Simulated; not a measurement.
# FeCo2S4, r2SCANh: a self-consistent calculation at fixed positions

Program: an electronic-structure code (development build), plane waves with its own PAW datasets. The cell is a known structure type with other elements put in, at an estimated volume. It was generated, and needn't be a real material.

## Input

Lengths are in Å, energies in eV and positions fractional. Keys for the starting density, mixing and convergence are left out.

```yaml
crystal:
  lattice:
    - [0.0, 3.36909157, 0.0]
    - [5.83537978, 0.0, 0.0]
    - [-2.9074657, 1.68454578, -5.85595519]
  atoms:
    - { symbol: Fe, position: [0.0, 0.0, 0.0] }
    - { symbol: Co, position: [0.25, 0.75, 0.5] }
    - { symbol: Co, position: [0.75, 0.25, 0.5] }
    - { symbol: S, position: [0.375, 0.95833, 0.25] }
    - { symbol: S, position: [0.625, 0.04167, 0.75] }
    - { symbol: S, position: [0.875, 0.45833, 0.25] }
    - { symbol: S, position: [0.125, 0.54167, 0.75] }
kpoints:
  mp_grid: { grid: [4, 2, 2], shift: [0, 0, 0] }
magnetization:
  spin_polarized: false
scf:
  occupations: { method: fermi_dirac }
hamiltonian:
  pseudopotentials: { kind: paw }
  xc: r2scanh
basis:
  ecutwfc: 500
```

## Result

The hybrid ran on the mesh above. Its free energy and density were then corrected to a 6×4×3 mesh, by adding the change that an r2SCAN run showed between the two meshes.

- Free energy: -18369.1720 eV per cell, -2624.1674 eV per atom (its zero depends on the PAW datasets)
- Valence electrons: 74
- k-points at the start of the run: 12
- Spin: not polarised

Electrons near each atom are the smooth valence density's integral over a sphere (radii in Å: Fe 1.40, Co 1.39, S 1.32). The spheres may overlap, only waves up to 11 Å⁻¹ are summed, and the values aren't ionic charges.

| Atom | Electrons |
|---|---|
| Fe 1 | 15.58 |
| Co 2 | 16.52 |
| Co 3 | 16.52 |
| S 4 | 5.40 |
| S 5 | 5.40 |
| S 6 | 5.28 |
| S 7 | 5.28 |

Long-wave Fourier components of the smooth valence density, as the integral over the cell of the density times exp(-iG·r), in electrons:

| h k l | d, Å | Re | Im |
|---|---|---|---|
| 0 0 1 | 5.856 | -16.5 | 0.00 |
| 0 1 0 | 5.227 | 14.0 | 0.00 |
| 0 1 -1 | 5.219 | 14.1 | 0.00 |
| 0 1 1 | 3.247 | 11.9 | 0.00 |
| 0 1 -2 | 3.242 | 11.8 | 0.00 |
| 1 0 0 | 3.238 | 11.8 | 0.00 |
| 1 0 1 | 3.238 | 11.8 | 0.00 |
| 0 0 2 | 2.928 | 26.1 | 0.00 |
| 1 1 0 | 2.918 | 31.0 | 0.00 |
| 1 -1 1 | 2.918 | 31.0 | 0.00 |
| 0 2 -1 | 2.918 | 31.0 | 0.00 |
| 0 2 0 | 2.613 | -5.96 | 0.00 |
| 1 1 1 | 2.612 | -19.5 | 0.00 |
| 1 -1 0 | 2.612 | -19.5 | 0.00 |

This state isn't known to be the ground state. Spin polarisation was switched off, and a magnetic state may lie much lower.
